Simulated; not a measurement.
# Ca2F12Pd2, a composed functional: a self-consistent calculation at fixed positions

Program: an electronic-structure code (development build), plane waves with its own PAW datasets. The cell is a known structure type with other elements put in, at an estimated volume. It was generated, and needn't be a real material.

## Input

Lengths are in Å, energies in eV and positions fractional. Keys for the starting density, mixing and convergence are left out.

```yaml
crystal:
  lattice:
    - [4.953594, 0.0, 0.0]
    - [0.0, 4.953594, 0.0]
    - [0.0, 0.0, 8.519041]
  atoms:
    - { symbol: Ca, position: [0.0, 0.0, 0.0] }
    - { symbol: Ca, position: [0.0, 0.0, 0.5] }
    - { symbol: F, position: [0.196, 0.196, 0.25] }
    - { symbol: F, position: [0.804, 0.196, 0.75] }
    - { symbol: F, position: [0.804, 0.804, 0.25] }
    - { symbol: F, position: [0.196, 0.804, 0.75] }
    - { symbol: F, position: [0.804, 0.804, 0.75] }
    - { symbol: F, position: [0.196, 0.804, 0.25] }
    - { symbol: F, position: [0.196, 0.196, 0.75] }
    - { symbol: F, position: [0.804, 0.196, 0.25] }
    - { symbol: F, position: [0.0, 0.5, 0.5] }
    - { symbol: F, position: [0.5, 0.0, 0.0] }
    - { symbol: F, position: [0.5, 0.5, 0.0] }
    - { symbol: F, position: [0.5, 0.5, 0.5] }
    - { symbol: Pd, position: [0.5, 0.5, 0.25] }
    - { symbol: Pd, position: [0.5, 0.5, 0.75] }
kpoints:
  mp_grid: { grid: [4, 4, 2], shift: [0.0, 0.0, 0.0] }
magnetization:
  spin_polarized: false
scf:
  occupations: { method: gaussian, width: 0.0789 }
  lower_state_search: "off"
hamiltonian:
  pseudopotentials: { kind: paw }
  xc: { exchange: { slater: 0.74, b88: 0.26 }, correlation: lyp }
basis:
  ecutwfc: 420
```

## Result

- Free energy: -26722.2416 eV per cell, -1670.1401 eV per atom (its zero depends on the PAW datasets)
- Energy extrapolated to zero smearing: -26722.2185 eV per cell
- Valence electrons: 140
- k-points at the start of the run: 12
- Spin: not polarised

Electrons near each atom are the smooth valence density's integral over a sphere (radii in Å: Ca 1.40, F 0.96, Pd 1.40). The spheres may overlap, only waves up to 11 Å⁻¹ are summed, and the values aren't ionic charges.

| Atom | Electrons |
|---|---|
| Ca 1 | 8.32 |
| Ca 2 | 8.32 |
| F 3 | 6.59 |
| F 4 | 6.59 |
| F 5 | 6.59 |
| F 6 | 6.59 |
| F 7 | 6.59 |
| F 8 | 6.59 |
| F 9 | 6.59 |
| F 10 | 6.59 |
| F 11 | 6.59 |
| F 12 | 6.59 |
| F 13 | 6.58 |
| F 14 | 6.58 |
| Pd 15 | 16.95 |
| Pd 16 | 16.95 |

Long-wave Fourier components of the smooth valence density, as its integral over the cell times exp(-iG·r), in electrons:

| h k l | d, Å | Re | Im |
|---|---|---|---|
| 0 1 0 | 4.954 | -10.4 | 0.00 |
| 1 0 0 | 4.954 | -10.4 | 0.00 |
| 0 1 1 | 4.282 | 12.9 | 0.00 |
| 0 1 -1 | 4.282 | 12.9 | 0.00 |
| 1 0 1 | 4.282 | -12.9 | 0.00 |
| 1 0 -1 | 4.282 | -12.9 | 0.00 |
| 0 0 2 | 4.260 | -38.5 | 0.00 |
| 1 1 0 | 3.503 | 42.5 | 0.00 |
| 1 -1 0 | 3.503 | 42.5 | 0.00 |
| 0 1 2 | 3.230 | 9.72 | 0.00 |
| 0 1 -2 | 3.230 | 9.72 | 0.00 |
| 1 0 2 | 3.230 | 9.72 | 0.00 |
| 1 0 -2 | 3.230 | 9.72 | 0.00 |
| 1 1 2 | 2.705 | -15.1 | 0.00 |

This state isn't known to be the ground state.
